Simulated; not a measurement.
# RhRe, PBE with spin-orbit coupling: a self-consistent calculation at fixed positions

Program: an electronic-structure code (development build), plane waves with its own PAW datasets. The cell is a known structure type with other elements put in, at an estimated volume. It was generated, and needn't be a real material.

## Input

Lengths are in Å, energies in eV and positions fractional. Keys for the starting density, mixing and convergence are left out.

```yaml
crystal:
  lattice:
    - [3.00386551, 0.0, 0.0]
    - [0.0, 3.00386551, 0.0]
    - [0.0, 0.0, 3.00386551]
  atoms:
    - { symbol: Rh, position: [0.0, 0.0, 0.0], spin: 1, spin_axis: [0.0, 0.0, 1.0] }
    - { symbol: Re, position: [0.5, 0.5, 0.5], spin: 2, spin_axis: [0.0, 0.0, 1.0] }
kpoints:
  mp_grid: { grid: [6, 6, 6], shift: [0.0, 0.0, 0.0] }
magnetization:
  noncollinear: true
  spin_orbit: true
scf:
  occupations: { method: gaussian, width: 0.2708 }
hamiltonian:
  pseudopotentials: { kind: paw_fr }
  xc: pbe
basis:
  ecutwfc: 420
```

## Result

- Free energy: -17298.4454 eV per cell, -8649.2227 eV per atom (its zero depends on the PAW datasets)
- Energy extrapolated to zero smearing: -17298.3826 eV per cell
- Valence electrons: 32
- k-points at the start of the run: 40
- Spin: spinor wavefunctions, with every site's spin moment under 0.01 μB

Electrons near each atom are the smooth valence density's integral over a sphere (radii in Å: Rh 1.40, Re 1.40). The spheres may overlap, only waves up to 11 Å⁻¹ are summed, and the values aren't ionic charges.

| Atom | Electrons |
|---|---|
| Rh 1 | 16.85 |
| Re 2 | 13.93 |

Long-wave Fourier components of the smooth valence density, as its integral over the cell times exp(-iG·r), in electrons:

| h k l | d, Å | Re | Im |
|---|---|---|---|
| 0 0 1 | 3.004 | 2.49 | 0.00 |
| 0 1 0 | 3.004 | 2.49 | 0.00 |
| 1 0 0 | 3.004 | 2.49 | 0.00 |
| 0 1 1 | 2.124 | 12.3 | 0.00 |
| 0 1 -1 | 2.124 | 12.3 | 0.00 |
| 1 0 1 | 2.124 | 12.3 | 0.00 |
| 1 0 -1 | 2.124 | 12.3 | 0.00 |
| 1 1 0 | 2.124 | 12.3 | 0.00 |
| 1 -1 0 | 2.124 | 12.3 | 0.00 |
| 1 1 1 | 1.734 | 1.79 | 0.00 |
| 1 1 -1 | 1.734 | 1.79 | 0.00 |
| 1 -1 1 | 1.734 | 1.79 | 0.00 |
| 1 -1 -1 | 1.734 | 1.79 | 0.00 |
| 0 0 2 | 1.502 | 6.07 | 0.00 |

This state isn't known to be the ground state.
